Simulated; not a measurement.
# In2Br2, PBE: a self-consistent calculation at fixed positions

Program: an electronic-structure code (development build), plane waves with its own PAW datasets. The cell matches entry 9008982 of the Crystallography Open Database, at 1.035 times its volume per atom.

## Input

Lengths are in Å, energies in eV and positions fractional. Keys for the starting density, mixing and convergence are left out.

```yaml
crystal:
  lattice:
    - [4.510831, 0.0, 0.0]
    - [2.255416, -6.265605, 0.0]
    - [0.0, 0.0, -4.783908]
  atoms:
    - { symbol: In, position: [0.386, 0.228, 0.75] }
    - { symbol: In, position: [0.614, 0.772, 0.25] }
    - { symbol: Br, position: [0.16, 0.68, 0.75] }
    - { symbol: Br, position: [0.84, 0.32, 0.25] }
kpoints:
  mp_grid: { grid: [4, 3, 4], shift: [0.0, 0.5, 0.0] }
magnetization:
  spin_polarized: false
scf:
  occupations: { method: fermi_dirac }
  lower_state_search: "off"
hamiltonian:
  pseudopotentials: { kind: paw }
  xc: pbe
basis:
  ecutwfc: 420
```

## Result

- Free energy: -16764.7238 eV per cell, -4191.1809 eV per atom (its zero depends on the PAW datasets)
- Energy extrapolated to zero smearing: -16764.7238 eV per cell
- Valence electrons: 40
- k-points at the start of the run: 21
- Spin: not polarised

Electrons near each atom are the smooth valence density's integral over a sphere (radii in Å: In 1.40, Br 1.40). The spheres may overlap, only waves up to 11 Å⁻¹ are summed, and the values aren't ionic charges.

| Atom | Electrons |
|---|---|
| In 1 | 11.25 |
| In 2 | 11.25 |
| Br 3 | 6.05 |
| Br 4 | 6.05 |

Long-wave Fourier components of the smooth valence density, as its integral over the cell times exp(-iG·r), in electrons:

| h k l | d, Å | Re | Im |
|---|---|---|---|
| 0 1 0 | 6.266 | -1.78 | 0.00 |
| 1 0 0 | 4.244 | -9.56 | 0.00 |
| 1 1 0 | 4.244 | -9.56 | 0.00 |
| 0 1 1 | 3.802 | 10.3 | 0.00 |
| 0 1 -1 | 3.802 | -10.3 | 0.00 |
| 1 0 1 | 3.175 | 15.7 | 0.00 |
| 1 0 -1 | 3.175 | -15.7 | 0.00 |
| 1 1 1 | 3.175 | -15.7 | 0.00 |
| 1 1 -1 | 3.175 | 15.7 | 0.00 |
| 0 2 0 | 3.133 | -18.8 | 0.00 |
| 1 2 0 | 3.065 | 2.36 | 0.00 |
| 1 -1 0 | 3.065 | 2.36 | 0.00 |
| 0 2 1 | 2.621 | 7.01 | 0.00 |
| 0 2 -1 | 2.621 | -7.01 | 0.00 |

This state isn't known to be the ground state.
